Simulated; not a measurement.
# K4H4O4, r2SCAN: a self-consistent calculation at fixed positions

Program: an electronic-structure code (development build), plane waves with its own PAW datasets. The cell is a known structure type with other elements put in, at an estimated volume, with no exact symmetry. It was generated, and needn't be a real material.

## Input

Lengths are in Å, energies in eV and positions fractional. Keys for the starting density, mixing and convergence are left out.

```yaml
crystal:
  lattice:
    - [6.02962326, -0.01215821, 0.04845578]
    - [-0.00811932, 4.06684217, 0.00954377]
    - [-2.68482316, 0.02306014, 6.97517522]
  atoms:
    - { symbol: K, position: [0.77753, 0.236238, 0.052969] }
    - { symbol: K, position: [0.743791, 0.745223, 0.451594] }
    - { symbol: K, position: [0.222587, 0.739934, 0.932101] }
    - { symbol: K, position: [0.269416, 0.235228, 0.562877] }
    - { symbol: H, position: [0.308305, 0.14373, 0.240106] }
    - { symbol: H, position: [0.197983, 0.635177, 0.261477] }
    - { symbol: H, position: [0.698952, 0.837701, 0.759969] }
    - { symbol: H, position: [0.818931, 0.360789, 0.737411] }
    - { symbol: O, position: [0.453998, 0.256254, 0.209633] }
    - { symbol: O, position: [0.041101, 0.767136, 0.274006] }
    - { symbol: O, position: [0.540294, 0.736543, 0.791598] }
    - { symbol: O, position: [0.941881, 0.254568, 0.707902] }
kpoints:
  mp_grid: { grid: [3, 5, 3], shift: [0.5, 0.0, 0.0] }
magnetization:
  spin_polarized: false
scf:
  occupations: { method: fermi_dirac }
hamiltonian:
  pseudopotentials: { kind: paw }
  xc: r2scan
basis:
  ecutwfc: 500
```

## Result

- Free energy: -8513.4601 eV per cell, -709.4550 eV per atom (its zero depends on the PAW datasets)
- Energy extrapolated to zero smearing: -8513.4601 eV per cell
- Valence electrons: 64
- k-points at the start of the run: 23
- Spin: not polarised

Electrons near each atom are the smooth valence density's integral over a sphere (radii in Å: K 1.40, H 0.66, O 0.95). The spheres may overlap, only waves up to 11 Å⁻¹ are summed, and the values aren't ionic charges.

| Atom | Electrons |
|---|---|
| K 1 | 7.88 |
| K 2 | 7.88 |
| K 3 | 7.88 |
| K 4 | 7.87 |
| H 5 | 0.83 |
| H 6 | 0.77 |
| H 7 | 0.75 |
| H 8 | 1.12 |
| O 9 | 5.70 |
| O 10 | 5.67 |
| O 11 | 5.67 |
| O 12 | 5.84 |

Long-wave Fourier components of the smooth valence density, as the integral over the cell of the density times exp(-iG·r), in electrons:

| h k l | d, Å | Re | Im |
|---|---|---|---|
| 0 0 1 | 6.997 | 0.41 | 1.16 |
| 1 0 0 | 5.645 | 1.23 | 0.43 |
| 1 0 -1 | 5.423 | -2.66 | 0.00 |
| 0 1 0 | 4.067 | 0.20 | -0.01 |
| 1 0 1 | 3.790 | -1.46 | -0.69 |
| 1 0 -2 | 3.593 | 0.02 | 1.85 |
| 0 1 1 | 3.523 | -0.52 | -0.77 |
| 0 1 -1 | 3.509 | 0.01 | 1.20 |
| 0 0 2 | 3.498 | -3.13 | -1.02 |
| 1 -1 0 | 3.303 | 0.19 | -0.61 |
| 1 1 0 | 3.296 | 0.56 | 0.37 |
| 1 -1 -1 | 3.263 | -1.05 | 2.46 |
| 1 1 -1 | 3.245 | 0.85 | 1.27 |
| 2 0 -1 | 3.010 | 1.04 | 0.11 |

This state isn't known to be the ground state.
